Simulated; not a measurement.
# Mn2S4Rb4, PBE: a self-consistent calculation at fixed positions

Program: an electronic-structure code (development build), plane waves with its own PAW datasets. The cell is a known structure type with other elements put in, then strained and with its atoms displaced. It was generated, and needn't be a real material.

## Input

Lengths are in Å, energies in eV and positions fractional. Keys for the starting density, mixing and convergence are left out.

```yaml
crystal:
  lattice:
    - [0.106902, -0.159856, 6.253898]
    - [7.117409, -0.062758, 0.126485]
    - [3.448272, 6.971314, -3.235438]
  atoms:
    - { symbol: Mn, position: [0.24459, 0.068032, 0.956583] }
    - { symbol: Mn, position: [0.728195, 0.008451, 0.971528] }
    - { symbol: S, position: [0.889733, 0.249019, 0.792177] }
    - { symbol: S, position: [0.1036, 0.739319, 0.149673] }
    - { symbol: S, position: [0.554303, 0.011035, 0.213601] }
    - { symbol: S, position: [0.434356, 0.928269, 0.78394] }
    - { symbol: Rb, position: [0.155335, 0.181199, 0.275117] }
    - { symbol: Rb, position: [0.797667, 0.845371, 0.665784] }
    - { symbol: Rb, position: [0.359409, 0.474002, 0.723706] }
    - { symbol: Rb, position: [0.650434, 0.520933, 0.356956] }
kpoints:
  mp_grid: { grid: [3, 3, 3], shift: [0.5, 0.5, 0.5] }
magnetization:
  spin_polarized: false
scf:
  occupations: { method: fermi_dirac }
  lower_state_search: "off"
hamiltonian:
  pseudopotentials: { kind: paw }
  xc: pbe
basis:
  ecutwfc: 420
```

## Result

- Free energy: -24479.6497 eV per cell, -2447.9650 eV per atom (its zero depends on the PAW datasets)
- Energy extrapolated to zero smearing: -24479.4332 eV per cell
- Valence electrons: 90
- k-points at the start of the run: 14
- Spin: not polarised

Electrons near each atom are the smooth valence density's integral over a sphere (radii in Å: Mn 1.40, S 1.32, Rb 1.40). The spheres may overlap, only waves up to 11 Å⁻¹ are summed, and the values aren't ionic charges.

| Atom | Electrons |
|---|---|
| Mn 1 | 14.75 |
| Mn 2 | 14.50 |
| S 3 | 5.50 |
| S 4 | 5.21 |
| S 5 | 5.42 |
| S 6 | 5.37 |
| Rb 7 | 7.48 |
| Rb 8 | 7.50 |
| Rb 9 | 7.48 |
| Rb 10 | 7.48 |

Long-wave Fourier components of the smooth valence density, as its integral over the cell times exp(-iG·r), in electrons:

| h k l | d, Å | Re | Im |
|---|---|---|---|
| 0 0 1 | 6.915 | 23.1 | 7.59 |
| 0 1 0 | 6.367 | 28.4 | -5.27 |
| 0 1 1 | 6.286 | 28.9 | -1.72 |
| 1 0 -1 | 5.801 | 4.02 | -3.05 |
| 1 0 0 | 5.588 | -5.31 | 0.79 |
| 1 1 0 | 4.775 | -8.75 | -0.88 |
| 1 -1 -1 | 4.615 | 3.61 | 0.60 |
| 1 1 -1 | 4.022 | 1.49 | 2.07 |
| 0 1 -1 | 3.897 | 26.6 | -9.88 |
| 1 -1 -2 | 3.887 | -4.15 | -7.65 |
| 1 1 1 | 3.843 | -10.8 | 3.47 |
| 0 1 2 | 3.841 | 28.1 | 3.46 |
| 1 0 -2 | 3.801 | 1.89 | 8.37 |
| 1 -1 0 | 3.793 | 8.98 | 4.26 |

This state isn't known to be the ground state.
